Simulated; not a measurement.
# Cs2Cr2Ag2Cl2, PBE with spin-orbit coupling: a self-consistent calculation at fixed positions

Program: an electronic-structure code (development build), plane waves with its own PAW datasets. The cell is a known structure type with other elements put in, then strained and with its atoms displaced. It was generated, and needn't be a real material.

## Input

Lengths are in Å, energies in eV and positions fractional. Keys for the starting density, mixing and convergence are left out.

```yaml
crystal:
  lattice:
    - [4.468662, 0.039764, 0.034435]
    - [2.169878, -7.149745, -0.068859]
    - [-0.054444, -0.083962, -7.089143]
  atoms:
    - { symbol: Cs, position: [0.433884, 0.192231, 0.277844] }
    - { symbol: Cs, position: [0.59749, 0.795434, 0.722435] }
    - { symbol: Cr, position: [0.303416, 0.411417, 0.739006], spin: 3, spin_axis: [-0.00768, -0.01184, -0.9999] }
    - { symbol: Cr, position: [0.716362, 0.589493, 0.240656], spin: -3, spin_axis: [-0.00768, -0.01184, -0.9999] }
    - { symbol: Ag, position: [0.859297, 0.243132, 0.757135] }
    - { symbol: Ag, position: [0.14242, 0.779213, 0.250292] }
    - { symbol: Cl, position: [0.006028, 0.980476, 0.503408] }
    - { symbol: Cl, position: [0.007841, 0.01175, 0.992549] }
kpoints:
  mp_grid: { grid: [4, 3, 3], shift: [0.0, 0.5, 0.5] }
magnetization:
  noncollinear: true
  spin_orbit: true
scf:
  occupations: { method: fermi_dirac }
hamiltonian:
  pseudopotentials: { kind: paw_fr }
  xc: pbe
basis:
  ecutwfc: 420
```

## Result

- Free energy: -35448.3658 eV per cell, -4431.0457 eV per atom (its zero depends on the PAW datasets)
- Energy extrapolated to zero smearing: -35448.3237 eV per cell
- Valence electrons: 98
- k-points at the start of the run: 36
- Spin: spinor wavefunctions
- Total spin moment of the cell: about (0.0, 0.0, 0.1) μB

Electrons near each atom are the smooth valence density's integral over a sphere (radii in Å: Cs 1.40, Cr 1.40, Ag 1.40, Cl 1.28). The spheres may overlap, only waves up to 11 Å⁻¹ are summed, and the values aren't ionic charges. The spin moments are the program's own, under a smooth weight round each atom that overlaps its neighbours', so an atom can show some of a neighbour's spin and they needn't add up to the total.

| Atom | Electrons | Spin moment (x, y, z), μB |
|---|---|---|
| Cs 1 | 6.73 | 0.00, 0.00, 0.01 |
| Cs 2 | 6.74 | 0.00, 0.00, -0.01 |
| Cr 3 | 12.96 | -0.03, -0.04, -3.78 |
| Cr 4 | 12.90 | 0.03, 0.05, 3.81 |
| Ag 5 | 18.22 | 0.00, 0.00, -0.12 |
| Ag 6 | 18.22 | 0.00, 0.00, 0.11 |
| Cl 7 | 6.38 | 0.00, 0.00, 0.00 |
| Cl 8 | 6.35 | 0.00, 0.00, 0.00 |

Long-wave Fourier components of the smooth valence density, as its integral over the cell times exp(-iG·r), in electrons:

| h k l | d, Å | Re | Im |
|---|---|---|---|
| 0 1 0 | 7.167 | -0.96 | 0.28 |
| 0 0 1 | 7.087 | -1.87 | 0.41 |
| 0 1 1 | 5.100 | 33.5 | -3.39 |
| 0 1 -1 | 4.981 | -34.4 | 1.31 |
| 1 0 0 | 4.287 | 14.5 | 0.71 |
| 1 1 0 | 4.244 | 22.0 | -1.29 |
| 1 0 -1 | 3.704 | 8.04 | 2.05 |
| 1 1 -1 | 3.653 | 0.59 | -2.76 |
| 1 0 1 | 3.634 | -4.42 | 1.16 |
| 1 1 1 | 3.630 | 2.28 | -2.54 |
| 0 2 0 | 3.584 | -16.0 | 3.73 |
| 0 0 2 | 3.543 | -47.4 | -1.13 |
| 1 -1 0 | 3.292 | 5.08 | -2.82 |
| 1 2 0 | 3.235 | 13.4 | 0.70 |

This state isn't known to be the ground state.
